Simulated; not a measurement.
# H2OGa2, LDA: a self-consistent calculation at fixed positions

Program: an electronic-structure code (development build), plane waves with its own PAW datasets. The cell is a known structure type with other elements put in, at an estimated volume. It was generated, and needn't be a real material.

## Input

Lengths are in Å, energies in eV and positions fractional. Keys for the starting density, mixing and convergence are left out.

```yaml
crystal:
  lattice:
    - [1.965977, 3.405169, 0.0]
    - [-1.965977, 3.405169, 0.0]
    - [0.0, 0.0, 4.25364]
  atoms:
    - { symbol: H, position: [0.3333, 0.3334, 0.1232] }
    - { symbol: H, position: [0.6667, 0.6666, 0.8768] }
    - { symbol: O, position: [0.0, 0.0, 0.0] }
    - { symbol: Ga, position: [0.3333, 0.3334, 0.468] }
    - { symbol: Ga, position: [0.6667, 0.6666, 0.532] }
kpoints:
  mp_grid: { grid: [5, 5, 4], shift: [0.0, 0.0, 0.0] }
magnetization:
  spin_polarized: false
scf:
  occupations: { method: fermi_dirac, width: 0.011 }
  lower_state_search: "off"
hamiltonian:
  pseudopotentials: { kind: paw }
  xc: lda
basis:
  ecutwfc: 420
```

## Result

- Free energy: -7992.8227 eV per cell, -1598.5645 eV per atom (its zero depends on the PAW datasets)
- Energy extrapolated to zero smearing: -7992.8218 eV per cell
- Valence electrons: 34
- k-points at the start of the run: 33
- Spin: not polarised

Electrons near each atom are the smooth valence density's integral over a sphere (radii in Å: H 0.66, O 0.95, Ga 1.40). The spheres may overlap, only waves up to 11 Å⁻¹ are summed, and the values aren't ionic charges.

| Atom | Electrons |
|---|---|
| H 1 | 0.63 |
| H 2 | 0.63 |
| O 3 | 5.22 |
| Ga 4 | 12.44 |
| Ga 5 | 12.44 |

Long-wave Fourier components of the smooth valence density, as its integral over the cell times exp(-iG·r), in electrons:

| h k l | d, Å | Re | Im |
|---|---|---|---|
| 0 0 1 | 4.254 | -14.3 | 0.00 |
| 0 1 0 | 3.405 | -5.62 | 0.00 |
| 1 1 0 | 3.405 | -5.60 | 0.00 |
| 1 0 0 | 3.405 | -5.60 | 0.00 |
| 0 1 1 | 2.658 | 8.20 | 0.00 |
| 0 1 -1 | 2.658 | 15.5 | 0.00 |
| 1 0 1 | 2.658 | 8.19 | 0.00 |
| 1 0 -1 | 2.658 | 15.5 | 0.00 |
| 1 1 1 | 2.658 | 15.5 | 0.00 |
| 1 1 -1 | 2.658 | 8.19 | 0.00 |
| 0 0 2 | 2.127 | 16.4 | 0.00 |
| 1 -1 0 | 1.966 | 17.2 | 0.00 |
| 1 2 0 | 1.966 | 17.2 | 0.00 |
| 2 1 0 | 1.966 | 17.2 | 0.00 |

This state isn't known to be the ground state.
